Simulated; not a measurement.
# Sr3Sb4Li4, r2SCAN: a self-consistent calculation at fixed positions

Program: an electronic-structure code (development build), plane waves with its own PAW datasets. The cell is strained, with displaced atoms. It was generated, and needn't be a real material.

## Input

Lengths are in Å, energies in eV and positions fractional. Keys for the starting density, mixing and convergence are left out.

```yaml
crystal:
  lattice:
    - [-0.070663, 4.992389, 0.055893]
    - [-0.057913, 0.085902, 7.742669]
    - [8.193612, 2.338561, -3.904544]
  atoms:
    - { symbol: Sr, position: [0.4831, 0.009455, 0.000773] }
    - { symbol: Sb, position: [0.016369, 0.305615, 0.985057] }
    - { symbol: Sb, position: [0.018421, 0.74426, 0.014366] }
    - { symbol: Sb, position: [0.299699, 0.190947, 0.44063] }
    - { symbol: Sb, position: [0.69447, 0.784987, 0.548678] }
    - { symbol: Sr, position: [0.37097, 0.635597, 0.243575] }
    - { symbol: Sr, position: [0.657787, 0.355321, 0.711487] }
    - { symbol: Li, position: [0.812813, 0.328452, 0.337753] }
    - { symbol: Li, position: [0.198762, 0.995465, 0.619896] }
    - { symbol: Li, position: [0.825398, 0.991616, 0.373075] }
    - { symbol: Li, position: [0.17061, 0.60784, 0.626798] }
kpoints:
  mp_grid: { grid: [4, 3, 3], shift: [0.0, 0.5, 0.5] }
magnetization:
  spin_polarized: false
scf:
  occupations: { method: fermi_dirac }
  lower_state_search: "off"
hamiltonian:
  pseudopotentials: { kind: paw }
  xc: r2scan
basis:
  ecutwfc: 500
```

## Result

- Free energy: -37492.6345 eV per cell, -3408.4213 eV per atom (its zero depends on the PAW datasets)
- Energy extrapolated to zero smearing: -37492.5904 eV per cell
- Valence electrons: 102
- k-points at the start of the run: 19
- Spin: not polarised

Electrons near each atom are the smooth valence density's integral over a sphere (radii in Å: Sr 1.40, Sb 1.40, Li 1.40). The spheres may overlap, only waves up to 11 Å⁻¹ are summed, and the values aren't ionic charges.

| Atom | Electrons |
|---|---|
| Sr 1 | 8.00 |
| Sb 2 | 13.09 |
| Sb 3 | 13.11 |
| Sb 4 | 13.23 |
| Sb 5 | 13.17 |
| Sr 6 | 7.96 |
| Sr 7 | 7.97 |
| Li 8 | 2.49 |
| Li 9 | 2.68 |
| Li 10 | 2.71 |
| Li 11 | 2.49 |

Long-wave Fourier components of the smooth valence density, as its integral over the cell times exp(-iG·r), in electrons:

| h k l | d, Å | Re | Im |
|---|---|---|---|
| 0 0 1 | 8.197 | 1.16 | -1.57 |
| 0 1 -1 | 7.039 | -8.19 | 2.47 |
| 0 1 0 | 6.961 | 2.50 | 0.20 |
| 1 0 0 | 4.811 | 4.35 | -2.78 |
| 1 0 1 | 4.737 | 10.5 | -3.52 |
| 0 1 -2 | 4.495 | -3.15 | -1.58 |
| 0 1 1 | 4.434 | -2.75 | -0.18 |
| 1 1 0 | 4.237 | -17.0 | -1.72 |
| 1 -1 1 | 4.153 | -18.5 | -0.73 |
| 0 0 2 | 4.098 | 32.8 | -2.42 |
| 0 2 -1 | 3.870 | 14.3 | 5.82 |
| 1 1 -1 | 3.813 | 5.13 | 3.21 |
| 1 0 -1 | 3.737 | 29.7 | -4.74 |
| 1 -1 0 | 3.728 | 2.59 | -1.43 |

This state isn't known to be the ground state.
